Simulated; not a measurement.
# Fe4Sb8, PBEsol: a self-consistent calculation at fixed positions

Program: an electronic-structure code (development build), plane waves with its own PAW datasets. The cell is a crystal's, with a point defect. It was generated, and needn't be a real material.

## Input

Lengths are in Å, energies in eV and positions fractional. Keys for the starting density, mixing and convergence are left out.

```yaml
crystal:
  lattice:
    - [5.960869, 0.06864, -0.099673]
    - [0.022298, 6.726771, 3.199865]
    - [-0.109273, -0.043307, 6.488281]
  atoms:
    - { symbol: Fe, position: [0.029086, 0.988501, 0.973293] }
    - { symbol: Sb, position: [0.012326, 0.996453, 0.498395] }
    - { symbol: Fe, position: [0.49749, 0.496328, 0.978153] }
    - { symbol: Fe, position: [0.483628, 0.516354, 0.48061] }
    - { symbol: Sb, position: [0.189931, 0.367376, 0.329012] }
    - { symbol: Sb, position: [0.192481, 0.352957, 0.815985] }
    - { symbol: Sb, position: [0.818138, 0.632006, 0.168854] }
    - { symbol: Fe, position: [0.811505, 0.617202, 0.694476] }
    - { symbol: Sb, position: [0.673275, 0.133089, 0.17579] }
    - { symbol: Sb, position: [0.669928, 0.151631, 0.697036] }
    - { symbol: Sb, position: [0.311353, 0.857387, 0.307809] }
    - { symbol: Sb, position: [0.291417, 0.854421, 0.804063] }
kpoints:
  mp_grid: { grid: [3, 3, 3], shift: [0.0, 0.0, 0.0] }
magnetization:
  spin_polarized: false
scf:
  occupations: { method: fermi_dirac }
  lower_state_search: "off"
hamiltonian:
  pseudopotentials: { kind: paw }
  xc: pbesol
basis:
  ecutwfc: 420
```

## Result

- Free energy: -69052.6511 eV per cell, -5754.3876 eV per atom (its zero depends on the PAW datasets)
- Energy extrapolated to zero smearing: -69052.3616 eV per cell
- Valence electrons: 184
- k-points at the start of the run: 14
- Spin: not polarised

Electrons near each atom are the smooth valence density's integral over a sphere (radii in Å: Fe 1.40, Sb 1.40). The spheres may overlap, only waves up to 11 Å⁻¹ are summed, and the values aren't ionic charges.

| Atom | Electrons |
|---|---|
| Fe 1 | 15.87 |
| Sb 2 | 13.51 |
| Fe 3 | 15.65 |
| Fe 4 | 15.75 |
| Sb 5 | 13.22 |
| Sb 6 | 13.12 |
| Sb 7 | 13.07 |
| Fe 8 | 15.20 |
| Sb 9 | 13.15 |
| Sb 10 | 13.10 |
| Sb 11 | 13.28 |
| Sb 12 | 13.39 |

Long-wave Fourier components of the smooth valence density, as its integral over the cell times exp(-iG·r), in electrons:

| h k l | d, Å | Re | Im |
|---|---|---|---|
| 0 1 0 | 6.747 | -5.63 | 2.18 |
| 1 0 0 | 5.957 | -2.20 | -5.79 |
| 0 0 1 | 5.874 | 3.27 | 6.30 |
| 0 1 1 | 5.816 | 4.53 | -1.25 |
| 1 1 0 | 4.516 | 29.0 | -1.78 |
| 1 -1 0 | 4.416 | 27.7 | -8.73 |
| 1 0 -1 | 4.269 | 4.02 | -0.93 |
| 1 -1 -1 | 4.204 | -4.45 | -9.60 |
| 1 1 1 | 4.120 | 4.43 | 3.25 |
| 1 0 1 | 4.101 | 0.10 | 5.62 |
| 0 1 -1 | 3.718 | 3.33 | 0.48 |
| 0 2 1 | 3.674 | 3.60 | 1.12 |
| 0 2 0 | 3.373 | 34.0 | -2.41 |
| 0 1 2 | 3.243 | 0.06 | -1.38 |

This state isn't known to be the ground state.
